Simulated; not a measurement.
# Na4HgP2, PBE: a self-consistent calculation at fixed positions

Program: an electronic-structure code (development build), plane waves with its own PAW datasets. The cell is a crystal's, with a point defect. It was generated, and needn't be a real material.

## Input

Lengths are in Å, energies in eV and positions fractional. Keys for the starting density, mixing and convergence are left out.

```yaml
crystal:
  lattice:
    - [4.982326, -0.047828, 0.008312]
    - [-2.532583, 4.328575, -0.048465]
    - [0.041691, -2.95643, 8.300244]
  atoms:
    - { symbol: Na, position: [0.208346, 0.425746, 0.621393] }
    - { symbol: Na, position: [0.788234, 0.579004, 0.369943] }
    - { symbol: Hg, position: [0.980211, 0.00563, 0.99287] }
    - { symbol: P, position: [0.100293, 0.178334, 0.281692] }
    - { symbol: Na, position: [0.902675, 0.802635, 0.70865] }
    - { symbol: Na, position: [0.414294, 0.803845, 0.202661] }
    - { symbol: P, position: [0.596684, 0.197996, 0.785708] }
kpoints:
  mp_grid: { grid: [4, 5, 2], shift: [0.5, 0.5, 0.0] }
magnetization:
  spin_polarized: false
scf:
  occupations: { method: fermi_dirac }
  lower_state_search: "off"
hamiltonian:
  pseudopotentials: { kind: paw }
  xc: pbe
total_charge: -2
basis:
  ecutwfc: 420
```

## Result

- Free energy: -21259.4095 eV per cell, -3037.0585 eV per atom (its zero depends on the PAW datasets)
- Energy extrapolated to zero smearing: -21259.3649 eV per cell
- Valence electrons: 68
- k-points at the start of the run: 20
- Spin: not polarised

Electrons near each atom are the smooth valence density's integral over a sphere (radii in Å: Na 1.40, Hg 1.40, P 1.39). The spheres may overlap, only waves up to 11 Å⁻¹ are summed, and the values aren't ionic charges.

| Atom | Electrons |
|---|---|
| Na 1 | 8.39 |
| Na 2 | 8.38 |
| Hg 3 | 18.82 |
| P 4 | 4.63 |
| Na 5 | 8.70 |
| Na 6 | 8.34 |
| P 7 | 4.29 |

Long-wave Fourier components of the smooth valence density, as its integral over the cell times exp(-iG·r), in electrons:

| h k l | d, Å | Re | Im |
|---|---|---|---|
| 0 0 1 | 8.269 | 7.14 | 0.73 |
| 1 -1 0 | 4.273 | 19.5 | 2.59 |
| 0 1 -1 | 4.255 | 20.0 | -0.89 |
| 1 0 0 | 4.209 | 18.8 | 2.35 |
| 0 0 2 | 4.135 | -2.94 | -3.78 |
| 1 -1 1 | 4.120 | 10.2 | 10.3 |
| 1 0 -1 | 4.052 | 9.29 | -7.01 |
| 0 1 0 | 4.040 | 9.39 | 7.91 |
| 0 1 -2 | 3.570 | 6.08 | -7.67 |
| 1 -1 -1 | 3.538 | 6.69 | -3.16 |
| 1 0 1 | 3.508 | 6.84 | 8.60 |
| 1 -1 2 | 3.292 | 26.2 | 4.78 |
| 1 0 -2 | 3.252 | 26.5 | -1.07 |
| 0 1 1 | 3.218 | 26.2 | 0.28 |

This state isn't known to be the ground state.
